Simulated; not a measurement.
# Y2Rb2Te8, a composed functional: a self-consistent calculation at fixed positions

Program: an electronic-structure code (development build), plane waves with its own PAW datasets. The cell is a known structure type with other elements put in, at an estimated volume, with no exact symmetry. It was generated, and needn't be a real material.

## Input

Lengths are in Å, energies in eV and positions fractional. Keys for the starting density, mixing and convergence are left out.

```yaml
crystal:
  lattice:
    - [6.78700291, -0.00879763, 0.00721028]
    - [-0.00879763, 6.80596176, -0.01098399]
    - [0.00943076, -0.01436839, 8.90050566]
  atoms:
    - { symbol: "Y", position: [0.264078, 0.23618, 0.487782] }
    - { symbol: "Y", position: [0.76031, 0.752554, 0.477974] }
    - { symbol: Rb, position: [0.225189, 0.239135, 0.972425] }
    - { symbol: Rb, position: [0.774929, 0.746383, 0.015192] }
    - { symbol: Te, position: [0.620502, 0.110682, 0.285659] }
    - { symbol: Te, position: [0.390507, 0.601655, 0.313937] }
    - { symbol: Te, position: [0.887927, 0.370101, 0.313693] }
    - { symbol: Te, position: [0.073357, 0.897541, 0.297743] }
    - { symbol: Te, position: [0.64663, 0.410273, 0.72516] }
    - { symbol: Te, position: [0.372943, 0.899099, 0.725223] }
    - { symbol: Te, position: [0.935975, 0.117498, 0.696454] }
    - { symbol: Te, position: [0.114185, 0.593603, 0.729452] }
kpoints:
  mp_grid: { grid: [3, 3, 2], shift: [0.0, 0.5, 0.5] }
magnetization:
  spin_polarized: false
scf:
  occupations: { method: fermi_dirac }
  lower_state_search: "off"
hamiltonian:
  pseudopotentials: { kind: paw }
  xc: { exchange: r2scan, correlation: pbe }
basis:
  ecutwfc: 500
```

## Result

- Free energy: -70241.0677 eV per cell, -5853.4223 eV per atom (its zero depends on the PAW datasets)
- Energy extrapolated to zero smearing: -70241.0323 eV per cell
- Valence electrons: 168
- k-points at the start of the run: 9
- Spin: not polarised

Electrons near each atom are the smooth valence density's integral over a sphere (radii in Å: Y 1.40, Rb 1.40, Te 1.40). The spheres may overlap, only waves up to 11 Å⁻¹ are summed, and the values aren't ionic charges.

| Atom | Electrons |
|---|---|
| Y 1 | 8.75 |
| Y 2 | 8.76 |
| Rb 3 | 7.52 |
| Rb 4 | 7.49 |
| Te 5 | 14.26 |
| Te 6 | 14.14 |
| Te 7 | 14.27 |
| Te 8 | 14.20 |
| Te 9 | 14.10 |
| Te 10 | 14.15 |
| Te 11 | 14.16 |
| Te 12 | 14.13 |

Long-wave Fourier components of the smooth valence density, as its integral over the cell times exp(-iG·r), in electrons:

| h k l | d, Å | Re | Im |
|---|---|---|---|
| 0 0 1 | 8.900 | -34.5 | 0.67 |
| 0 1 0 | 6.806 | 0.48 | -3.23 |
| 1 0 0 | 6.787 | 9.60 | 0.95 |
| 0 1 -1 | 5.415 | -0.41 | 6.22 |
| 1 0 1 | 5.402 | 6.70 | 1.60 |
| 0 1 1 | 5.398 | 0.47 | -1.86 |
| 1 0 -1 | 5.391 | -10.0 | -3.56 |
| 1 -1 0 | 4.812 | -7.22 | -0.68 |
| 1 1 0 | 4.800 | 13.9 | -6.04 |
| 0 0 2 | 4.450 | -56.9 | 15.6 |
| 1 -1 1 | 4.240 | 7.52 | -6.69 |
| 1 -1 -1 | 4.226 | -0.58 | 1.29 |
| 1 1 -1 | 4.226 | -21.3 | 4.62 |
| 1 1 1 | 4.223 | 2.03 | 0.16 |

This state isn't known to be the ground state.
